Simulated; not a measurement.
# Zn2V4O8, PBE +U: a self-consistent calculation at fixed positions

Program: an electronic-structure code (development build), plane waves with its own PAW datasets. The cell matches entry 9012331 of the Crystallography Open Database, at 1.035 times its volume per atom.

## Input

Lengths are in Å, energies in eV and positions fractional. Keys for the starting density, mixing and convergence are left out.

```yaml
crystal:
  lattice:
    - [0.0, 4.25268601, 4.25268601]
    - [4.25268601, 0.0, 4.25268601]
    - [4.25268601, 4.25268601, 0.0]
  atoms:
    - { symbol: Zn, position: [0.0, 0.0, 0.0] }
    - { symbol: Zn, position: [0.25, 0.25, 0.25] }
    - { symbol: V, position: [0.625, 0.625, 0.625], spin: 2.0 }
    - { symbol: V, position: [0.125, 0.625, 0.625], spin: 2.0 }
    - { symbol: V, position: [0.625, 0.625, 0.125], spin: -2.0 }
    - { symbol: V, position: [0.625, 0.125, 0.625], spin: -2.0 }
    - { symbol: O, position: [0.385, 0.385, 0.385] }
    - { symbol: O, position: [0.405, 0.865, 0.865] }
    - { symbol: O, position: [0.385, 0.385, 0.845] }
    - { symbol: O, position: [0.865, 0.405, 0.865] }
    - { symbol: O, position: [0.845, 0.385, 0.385] }
    - { symbol: O, position: [0.865, 0.865, 0.865] }
    - { symbol: O, position: [0.385, 0.845, 0.385] }
    - { symbol: O, position: [0.865, 0.865, 0.405] }
kpoints:
  mp_grid: { grid: [4, 4, 4], shift: [0.0, 0.0, 0.0] }
magnetization:
  spin_polarized: true
scf:
  occupations: { method: tetrahedron }
hamiltonian:
  pseudopotentials: { kind: paw }
  xc: pbe
  hubbard:
    projectors: all-electron-ortho-atomic
    sites: [{ species: V, l: d, u_eff: 3.85 }]
basis:
  ecutwfc: 420
```

## Result

- Free energy: -22826.5111 eV per cell, -1630.4651 eV per atom (its zero depends on the PAW datasets)
- Valence electrons: 124
- k-points at the start of the run: 36 (the crystal's symmetry wasn't imposed)
- Spin: collinear
- Total spin moment of the cell: about 0.0 μB

Electrons near each atom are the smooth valence density's integral over a sphere (radii in Å: Zn 1.40, V 1.40, O 0.95). The spheres may overlap, only waves up to 11 Å⁻¹ are summed, and the values aren't ionic charges. The spin moments are the program's own, from other spheres that don't overlap.

| Atom | Electrons | Spin moment, μB |
|---|---|---|
| Zn 1 | 11.70 | 0.00 |
| Zn 2 | 11.70 | 0.00 |
| V 3 | 12.61 | 1.56 |
| V 4 | 12.61 | 1.56 |
| V 5 | 12.61 | -1.56 |
| V 6 | 12.61 | -1.56 |
| O 7 | 5.76 | 0.02 |
| O 8 | 5.76 | -0.01 |
| O 9 | 5.75 | -0.02 |
| O 10 | 5.76 | 0.01 |
| O 11 | 5.76 | -0.01 |
| O 12 | 5.76 | 0.02 |
| O 13 | 5.76 | 0.01 |
| O 14 | 5.75 | -0.02 |

Long-wave Fourier components of the smooth valence density, as its integral over the cell times exp(-iG·r), in electrons:

| h k l | d, Å | Re | Im |
|---|---|---|---|
| 0 0 1 | 4.911 | -7.68 | 7.68 |
| 0 1 0 | 4.911 | -7.69 | 7.69 |
| 1 0 0 | 4.911 | -7.69 | 7.69 |
| 1 1 1 | 4.911 | -7.68 | -7.68 |
| 1 2 1 | 3.007 | 17.4 | 0.00 |
| 2 1 1 | 3.007 | 17.4 | 0.00 |
| 0 1 -1 | 3.007 | 17.4 | 0.00 |
| 1 0 -1 | 3.007 | 17.4 | 0.00 |
| 1 1 2 | 3.007 | 17.5 | 0.00 |
| 1 -1 0 | 3.007 | 17.5 | 0.00 |
| 0 1 2 | 2.564 | 17.3 | 17.3 |
| 0 2 1 | 2.564 | 17.3 | 17.3 |
| 1 0 2 | 2.564 | 17.3 | 17.3 |
| 1 1 -1 | 2.564 | 17.3 | -17.3 |

This state isn't known to be the ground state.
